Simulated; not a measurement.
# Dy2Ni4, a composed functional: a self-consistent calculation at fixed positions

Program: an electronic-structure code (development build), plane waves with its own PAW datasets. The cell is a known structure type with other elements put in, at an estimated volume. It was generated, and needn't be a real material.

## Input

Lengths are in Å, energies in eV and positions fractional. Keys for the starting density, mixing and convergence are left out.

```yaml
crystal:
  lattice:
    - [0.0, 3.631757, 3.631757]
    - [3.631757, 0.0, 3.631757]
    - [3.631757, 3.631757, 0.0]
  atoms:
    - { symbol: Dy, position: [0.0, 0.0, 0.0] }
    - { symbol: Dy, position: [0.25, 0.25, 0.25] }
    - { symbol: Ni, position: [0.625, 0.625, 0.625] }
    - { symbol: Ni, position: [0.125, 0.625, 0.625] }
    - { symbol: Ni, position: [0.625, 0.625, 0.125] }
    - { symbol: Ni, position: [0.625, 0.125, 0.625] }
kpoints:
  mp_grid: { grid: [4, 4, 4], shift: [0.0, 0.0, 0.0] }
magnetization:
  spin_polarized: false
scf:
  occupations: { method: fermi_dirac }
  lower_state_search: "off"
hamiltonian:
  pseudopotentials: { kind: paw }
  xc: { exchange: { b88: 0.84, slater: 0.16 }, correlation: pbe }
basis:
  ecutwfc: 420
```

## Result

- Free energy: -44489.3332 eV per cell, -7414.8889 eV per atom (its zero depends on the PAW datasets)
- Energy extrapolated to zero smearing: -44488.5061 eV per cell
- Valence electrons: 112
- k-points at the start of the run: 8
- Spin: not polarised

Electrons near each atom are the smooth valence density's integral over a sphere (radii in Å: Dy 1.40, Ni 1.38). The spheres may overlap, only waves up to 11 Å⁻¹ are summed, and the values aren't ionic charges.

| Atom | Electrons |
|---|---|
| Dy 1 | 18.07 |
| Dy 2 | 18.07 |
| Ni 3 | 17.68 |
| Ni 4 | 17.68 |
| Ni 5 | 17.68 |
| Ni 6 | 17.68 |

Long-wave Fourier components of the smooth valence density, as its integral over the cell times exp(-iG·r), in electrons:

| h k l | d, Å | Re | Im |
|---|---|---|---|
| 0 1 0 | 4.194 | -6.52 | 6.52 |
| 1 0 0 | 4.194 | -6.52 | 6.52 |
| 0 0 1 | 4.194 | -6.52 | 6.52 |
| 1 1 1 | 4.194 | -6.52 | -6.52 |
| 1 -1 0 | 2.568 | 22.3 | 0.00 |
| 0 1 -1 | 2.568 | 22.3 | 0.00 |
| 1 0 -1 | 2.568 | 22.3 | 0.00 |
| 1 2 1 | 2.568 | 22.3 | 0.00 |
| 2 1 1 | 2.568 | 22.3 | 0.00 |
| 1 1 2 | 2.568 | 22.3 | 0.00 |
| 1 2 0 | 2.190 | 25.5 | 25.5 |
| 1 -1 1 | 2.190 | 25.5 | -25.5 |
| 1 -1 -1 | 2.190 | 25.5 | 25.5 |
| 2 1 0 | 2.190 | 25.5 | 25.5 |

This state isn't known to be the ground state.
